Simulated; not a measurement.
# Ni2O4Ag4, r2SCAN +U: a self-consistent calculation at fixed positions

Program: an electronic-structure code (development build), plane waves with its own PAW datasets. The cell matches entry 1509682 of the Crystallography Open Database, at 1.014 times its volume per atom.

## Input

Lengths are in Å, energies in eV and positions fractional. Keys for the starting density, mixing and convergence are left out.

```yaml
crystal:
  lattice:
    - [5.07169465, 0.0, 0.0]
    - [0.0, 2.92811812, 0.0]
    - [1.69057158, 0.0, -8.06696591]
  atoms:
    - { symbol: Ni, position: [0.0, 0.0, 0.0] }
    - { symbol: Ni, position: [0.5, 0.5, 0.0] }
    - { symbol: O, position: [0.3894, 0.0, 0.8733] }
    - { symbol: O, position: [0.8894, 0.5, 0.8733] }
    - { symbol: O, position: [0.1106, 0.5, 0.1267] }
    - { symbol: O, position: [0.6106, 0.0, 0.1267] }
    - { symbol: Ag, position: [0.2911, 0.5, 0.64113] }
    - { symbol: Ag, position: [0.7911, 0.0, 0.64113] }
    - { symbol: Ag, position: [0.2089, 0.0, 0.35887] }
    - { symbol: Ag, position: [0.7089, 0.5, 0.35887] }
kpoints:
  mp_grid: { grid: [4, 6, 3], shift: [0.0, 0.0, 0.0] }
magnetization:
  spin_polarized: true
scf:
  occupations: { method: fermi_dirac }
hamiltonian:
  pseudopotentials: { kind: paw }
  xc: r2scan
  hubbard:
    projectors: all-electron-ortho-atomic
    sites: [{ species: Ni, l: d, u_eff: 4.27 }]
basis:
  ecutwfc: 500
```

## Result

- Free energy: -44373.7149 eV per cell, -4437.3715 eV per atom (its zero depends on the PAW datasets)
- Energy extrapolated to zero smearing: -44373.6581 eV per cell
- Valence electrons: 136
- k-points at the start of the run: 28
- Spin: collinear
- Total spin moment of the cell: about 2.3 μB

Electrons near each atom are the smooth valence density's integral over a sphere (radii in Å: Ni 1.38, O 0.95, Ag 1.40). The spheres may overlap, only waves up to 11 Å⁻¹ are summed, and the values aren't ionic charges. The spin moments are the program's own, from other spheres that don't overlap.

| Atom | Electrons | Spin moment, μB |
|---|---|---|
| Ni 1 | 18.23 | 1.41 |
| Ni 2 | 18.23 | 1.41 |
| O 3 | 5.67 | -0.17 |
| O 4 | 5.67 | -0.17 |
| O 5 | 5.67 | -0.17 |
| O 6 | 5.67 | -0.17 |
| Ag 7 | 18.01 | -0.01 |
| Ag 8 | 18.01 | -0.01 |
| Ag 9 | 18.01 | -0.01 |
| Ag 10 | 18.01 | -0.01 |

Long-wave Fourier components of the smooth valence density, as the integral over the cell of the density times exp(-iG·r), in electrons:

| h k l | d, Å | Re | Im |
|---|---|---|---|
| 0 0 1 | 8.067 | 5.42 | 0.00 |
| 0 0 2 | 4.034 | 17.9 | 0.00 |
| 0 0 3 | 2.689 | 54.3 | 0.00 |
| 2 0 1 | 2.522 | 22.9 | 0.00 |
| 1 1 0 | 2.522 | 23.8 | 0.00 |
| 1 -1 0 | 2.522 | 23.8 | 0.00 |
| 2 0 0 | 2.482 | -10.4 | 0.00 |
| 1 1 1 | 2.482 | -16.2 | 0.00 |
| 1 -1 1 | 2.482 | -16.2 | 0.00 |
| 2 0 2 | 2.339 | 35.8 | 0.00 |
| 1 1 -1 | 2.339 | 32.8 | 0.00 |
| 1 -1 -1 | 2.339 | 32.8 | 0.00 |
| 2 0 -1 | 2.246 | 70.6 | 0.00 |
| 1 1 2 | 2.246 | 66.9 | 0.00 |

This state isn't known to be the ground state.
